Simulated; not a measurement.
# Ru2O4, PBE with spin-orbit coupling: a self-consistent calculation at fixed positions

Program: an electronic-structure code (development build), plane waves with its own PAW datasets. The cell matches entry 1538150 of the Crystallography Open Database, at 1.020 times its volume per atom.

## Input

Lengths are in Å, energies in eV and positions fractional. Keys for the starting density, mixing and convergence are left out.

```yaml
crystal:
  lattice:
    - [4.54984056, 0.0, 0.0]
    - [0.0, 4.54984056, 0.0]
    - [0.0, 0.0, 3.1365715]
  atoms:
    - { symbol: Ru, position: [0.0, 0.0, 0.0], spin: 2, spin_axis: [0.0, 0.0, 1.0] }
    - { symbol: Ru, position: [0.5, 0.5, 0.5], spin: 2, spin_axis: [0.0, 0.0, 1.0] }
    - { symbol: O, position: [0.31, 0.31, 0.0] }
    - { symbol: O, position: [0.19, 0.81, 0.5] }
    - { symbol: O, position: [0.69, 0.69, 0.0] }
    - { symbol: O, position: [0.81, 0.19, 0.5] }
kpoints:
  mp_grid: { grid: [4, 4, 6], shift: [0.5, 0.5, 0.5] }
magnetization:
  noncollinear: true
  spin_orbit: true
scf:
  occupations: { method: fermi_dirac }
hamiltonian:
  pseudopotentials: { kind: paw_fr }
  xc: pbe
basis:
  ecutwfc: 420
```

## Result

- Free energy: -14026.5821 eV per cell, -2337.7637 eV per atom (its zero depends on the PAW datasets)
- Energy extrapolated to zero smearing: -14026.5133 eV per cell
- Valence electrons: 56
- k-points at the start of the run: 9
- Spin: spinor wavefunctions, with every site's spin moment under 0.01 μB

Electrons near each atom are the smooth valence density's integral over a sphere (radii in Å: Ru 1.40, O 0.95). The spheres may overlap, only waves up to 11 Å⁻¹ are summed, and the values aren't ionic charges.

| Atom | Electrons |
|---|---|
| Ru 1 | 15.69 |
| Ru 2 | 15.69 |
| O 3 | 5.70 |
| O 4 | 5.70 |
| O 5 | 5.70 |
| O 6 | 5.70 |

Long-wave Fourier components of the smooth valence density, as its integral over the cell times exp(-iG·r), in electrons:

| h k l | d, Å | Re | Im |
|---|---|---|---|
| 1 1 0 | 3.217 | 22.5 | 0.00 |
| 1 -1 0 | 3.217 | 22.5 | 0.00 |
| 0 1 1 | 2.582 | 10.6 | 0.00 |
| 0 1 -1 | 2.582 | 10.6 | 0.00 |
| 1 0 1 | 2.582 | 10.6 | 0.00 |
| 1 0 -1 | 2.582 | 10.6 | 0.00 |
| 0 2 0 | 2.275 | 3.91 | 0.00 |
| 2 0 0 | 2.275 | 3.91 | 0.00 |
| 1 1 1 | 2.246 | -11.8 | 0.00 |
| 1 1 -1 | 2.246 | -11.8 | 0.00 |
| 1 -1 1 | 2.246 | 11.8 | 0.00 |
| 1 -1 -1 | 2.246 | 11.8 | 0.00 |
| 1 2 0 | 2.035 | 7.88 | 0.00 |
| 1 -2 0 | 2.035 | -7.88 | 0.00 |

This state isn't known to be the ground state.
